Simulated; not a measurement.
# Pu2P2, PBEsol +U: a self-consistent calculation at fixed positions

Program: an electronic-structure code (development build), plane waves with its own PAW datasets. The cell is a known structure type with other elements put in, at an estimated volume. It was generated, and needn't be a real material.

## Input

Lengths are in Å, energies in eV and positions fractional. Keys for the starting density, mixing and convergence are left out.

```yaml
crystal:
  lattice:
    - [5.88042334, 2.94021167, 2.94021167]
    - [2.94021167, 5.88042334, 2.94021167]
    - [2.94021167, 2.94021167, 5.88042334]
  atoms:
    - { symbol: Pu, position: [0.0, 0.0, 0.0], spin: 5.0 }
    - { symbol: Pu, position: [0.5, 0.5, 0.5], spin: 5.0 }
    - { symbol: P, position: [0.25, 0.25, 0.25] }
    - { symbol: P, position: [0.75, 0.75, 0.75] }
kpoints:
  mp_grid: { grid: [5, 5, 5], shift: [0.5, 0.5, 0.5] }
magnetization:
  spin_polarized: true
scf:
  occupations: { method: fermi_dirac, width: 0.0248 }
hamiltonian:
  pseudopotentials: { kind: paw }
  xc: pbesol
  hubbard:
    projectors: all-electron-ortho-atomic
    sites: [{ species: Pu, l: f, u_eff: 4.0 }]
basis:
  ecutwfc: 420
```

## Result

- Free energy: -31241.1194 eV per cell, -7810.2798 eV per atom (its zero depends on the PAW datasets)
- Energy extrapolated to zero smearing: -31241.1186 eV per cell
- Valence electrons: 42
- k-points at the start of the run: 63 (the crystal's symmetry wasn't imposed)
- Spin: collinear
- Total spin moment of the cell: about 9.9 μB

Electrons near each atom are the smooth valence density's integral over a sphere (radii in Å: Pu 1.40, P 1.39). The spheres may overlap, only waves up to 11 Å⁻¹ are summed, and the values aren't ionic charges. The spin moments are the program's own, from other spheres that don't overlap.

| Atom | Electrons | Spin moment, μB |
|---|---|---|
| Pu 1 | 13.14 | 4.77 |
| Pu 2 | 13.14 | 4.77 |
| P 3 | 4.57 | -0.14 |
| P 4 | 4.57 | -0.14 |

Long-wave Fourier components of the smooth valence density, as the integral over the cell of the density times exp(-iG·r), in electrons:

| h k l | d, Å | Re | Im |
|---|---|---|---|
| 0 1 1 | 3.395 | 12.5 | 0.00 |
| 1 1 0 | 3.395 | 12.5 | 0.00 |
| 1 0 1 | 3.395 | 12.5 | 0.00 |
| 2 2 2 | 3.395 | 12.5 | 0.00 |
| 2 1 1 | 2.940 | 17.9 | 0.00 |
| 1 2 1 | 2.940 | 17.9 | 0.00 |
| 1 1 2 | 2.940 | 17.9 | 0.00 |
| 1 0 -1 | 2.079 | 8.59 | 0.00 |
| 1 -1 0 | 2.079 | 8.57 | 0.00 |
| 3 2 3 | 2.079 | 8.62 | 0.00 |
| 3 3 2 | 2.079 | 8.57 | 0.00 |
| 0 1 -1 | 2.079 | 8.57 | 0.00 |
| 2 3 3 | 2.079 | 8.57 | 0.00 |
| 2 0 0 | 1.773 | 4.99 | 0.00 |

This state isn't known to be the ground state. An open f shell has many self-consistent states, and a run often ends in a higher one.
